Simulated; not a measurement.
# Rb2Pt4S6, r2SCAN: a self-consistent calculation at fixed positions

Program: an electronic-structure code (development build), plane waves with its own PAW datasets. The cell is a known structure type with other elements put in, then strained and with its atoms displaced. It was generated, and needn't be a real material.

## Input

Lengths are in Å, energies in eV and positions fractional. Keys for the starting density, mixing and convergence are left out.

```yaml
crystal:
  lattice:
    - [4.747784, 5.792554, 0.003551]
    - [4.734768, -5.78188, 0.003312]
    - [-0.004053, -0.000116, -5.603457]
  atoms:
    - { symbol: Rb, position: [0.684269, 0.327806, 0.735218] }
    - { symbol: Rb, position: [0.333159, 0.672508, 0.246973] }
    - { symbol: Pt, position: [0.848547, 0.837893, 0.005569] }
    - { symbol: Pt, position: [0.155034, 0.159491, 0.504977] }
    - { symbol: Pt, position: [0.149936, 0.152112, 0.001837] }
    - { symbol: Pt, position: [0.852605, 0.845677, 0.490158] }
    - { symbol: S, position: [0.115096, 0.902247, 0.752267] }
    - { symbol: S, position: [0.890414, 0.119657, 0.220167] }
    - { symbol: S, position: [0.616293, 0.852235, 0.744352] }
    - { symbol: S, position: [0.376524, 0.158902, 0.24373] }
    - { symbol: S, position: [0.827134, 0.615883, 0.227332] }
    - { symbol: S, position: [0.169908, 0.374084, 0.740832] }
kpoints:
  mp_grid: { grid: [3, 3, 3], shift: [0.0, 0.5, 0.5] }
magnetization:
  spin_polarized: false
scf:
  occupations: { method: cold, width: 0.2247 }
  lower_state_search: "off"
hamiltonian:
  pseudopotentials: { kind: paw }
  xc: r2scan
basis:
  ecutwfc: 500
```

## Result

- Free energy: -62139.5757 eV per cell, -5178.2980 eV per atom (its zero depends on the PAW datasets)
- Energy extrapolated to zero smearing: -62139.5511 eV per cell
- Valence electrons: 126
- k-points at the start of the run: 14
- Spin: not polarised

Electrons near each atom are the smooth valence density's integral over a sphere (radii in Å: Rb 1.40, Pt 1.40, S 1.32). The spheres may overlap, only waves up to 11 Å⁻¹ are summed, and the values aren't ionic charges.

| Atom | Electrons |
|---|---|
| Rb 1 | 7.44 |
| Rb 2 | 7.44 |
| Pt 3 | 17.50 |
| Pt 4 | 17.54 |
| Pt 5 | 17.58 |
| Pt 6 | 17.26 |
| S 7 | 5.57 |
| S 8 | 5.50 |
| S 9 | 5.46 |
| S 10 | 5.65 |
| S 11 | 5.80 |
| S 12 | 5.85 |

Long-wave Fourier components of the smooth valence density, as its integral over the cell times exp(-iG·r), in electrons:

| h k l | d, Å | Re | Im |
|---|---|---|---|
| 1 0 0 | 7.343 | 36.4 | -0.18 |
| 0 1 0 | 7.327 | 35.4 | -0.68 |
| 1 -1 0 | 5.787 | 59.4 | -0.49 |
| 0 0 1 | 5.604 | 0.85 | -1.08 |
| 1 1 0 | 4.741 | -16.5 | -1.59 |
| 1 0 -1 | 4.457 | 3.54 | 0.99 |
| 0 1 -1 | 4.453 | -5.20 | 0.98 |
| 1 0 1 | 4.452 | -1.49 | 0.64 |
| 0 1 1 | 4.449 | 6.17 | 1.34 |
| 1 -1 -1 | 4.026 | -1.02 | 1.00 |
| 1 -1 1 | 4.026 | 1.84 | -1.76 |
| 2 0 0 | 3.672 | -24.5 | 0.93 |
| 0 2 0 | 3.663 | -26.2 | -0.24 |
| 1 1 -1 | 3.622 | -0.95 | -1.00 |

This state isn't known to be the ground state.
